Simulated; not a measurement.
# PdCs2Cl6, a composed functional: a self-consistent calculation at fixed positions

Program: an electronic-structure code (development build), plane waves with its own PAW datasets. The cell is a known structure type with other elements put in, then strained and with its atoms displaced. It was generated, and needn't be a real material.

## Input

Lengths are in Å, energies in eV and positions fractional. Keys for the starting density, mixing and convergence are left out.

```yaml
crystal:
  lattice:
    - [0.005655, 4.945008, 4.913137]
    - [4.97742, 0.003077, 4.915715]
    - [5.018893, 4.98906, -0.038397]
  atoms:
    - { symbol: Pd, position: [0.965612, 0.018276, 0.977763] }
    - { symbol: Cs, position: [0.238106, 0.233277, 0.229958] }
    - { symbol: Cs, position: [0.77649, 0.697077, 0.709483] }
    - { symbol: Cl, position: [0.809522, 0.266237, 0.19238] }
    - { symbol: Cl, position: [0.256882, 0.742223, 0.234934] }
    - { symbol: Cl, position: [0.210613, 0.725287, 0.815267] }
    - { symbol: Cl, position: [0.754068, 0.192525, 0.780242] }
    - { symbol: Cl, position: [0.225563, 0.217728, 0.817042] }
    - { symbol: Cl, position: [0.757386, 0.76485, 0.25351] }
kpoints:
  mp_grid: { grid: [3, 3, 3], shift: [0.0, 0.0, 0.5] }
magnetization:
  spin_polarized: false
scf:
  occupations: { method: fermi_dirac }
  lower_state_search: "off"
hamiltonian:
  pseudopotentials: { kind: paw }
  xc: { exchange: r2scan, correlation: pbesol }
basis:
  ecutwfc: 500
```

## Result

- Free energy: -24915.8015 eV per cell, -2768.4224 eV per atom (its zero depends on the PAW datasets)
- Energy extrapolated to zero smearing: -24915.7996 eV per cell
- Valence electrons: 78
- k-points at the start of the run: 14
- Spin: not polarised

Electrons near each atom are the smooth valence density's integral over a sphere (radii in Å: Pd 1.40, Cs 1.40, Cl 1.28). The spheres may overlap, only waves up to 11 Å⁻¹ are summed, and the values aren't ionic charges.

| Atom | Electrons |
|---|---|
| Pd 1 | 17.62 |
| Cs 2 | 6.74 |
| Cs 3 | 6.73 |
| Cl 4 | 6.25 |
| Cl 5 | 6.17 |
| Cl 6 | 6.24 |
| Cl 7 | 6.47 |
| Cl 8 | 6.27 |
| Cl 9 | 6.26 |

Long-wave Fourier components of the smooth valence density, as the integral over the cell of the density times exp(-iG·r), in electrons:

| h k l | d, Å | Re | Im |
|---|---|---|---|
| 0 0 1 | 5.780 | 23.0 | 1.17 |
| 1 1 1 | 5.721 | 15.5 | 3.76 |
| 0 1 0 | 5.717 | 16.0 | -1.54 |
| 1 0 0 | 5.712 | 21.3 | 2.96 |
| 0 1 1 | 4.995 | 15.4 | -4.29 |
| 1 0 1 | 4.965 | 13.2 | 1.74 |
| 1 1 0 | 4.933 | 13.4 | -0.15 |
| 1 1 2 | 3.538 | 9.95 | 6.23 |
| 1 0 -1 | 3.523 | 14.3 | -2.69 |
| 0 1 -1 | 3.514 | 11.9 | -6.84 |
| 1 -1 0 | 3.505 | 11.3 | 4.90 |
| 1 2 1 | 3.498 | 10.2 | 9.26 |
| 2 1 1 | 3.485 | 9.69 | 6.87 |
| 0 1 2 | 3.023 | 10.8 | 2.25 |

This state isn't known to be the ground state.
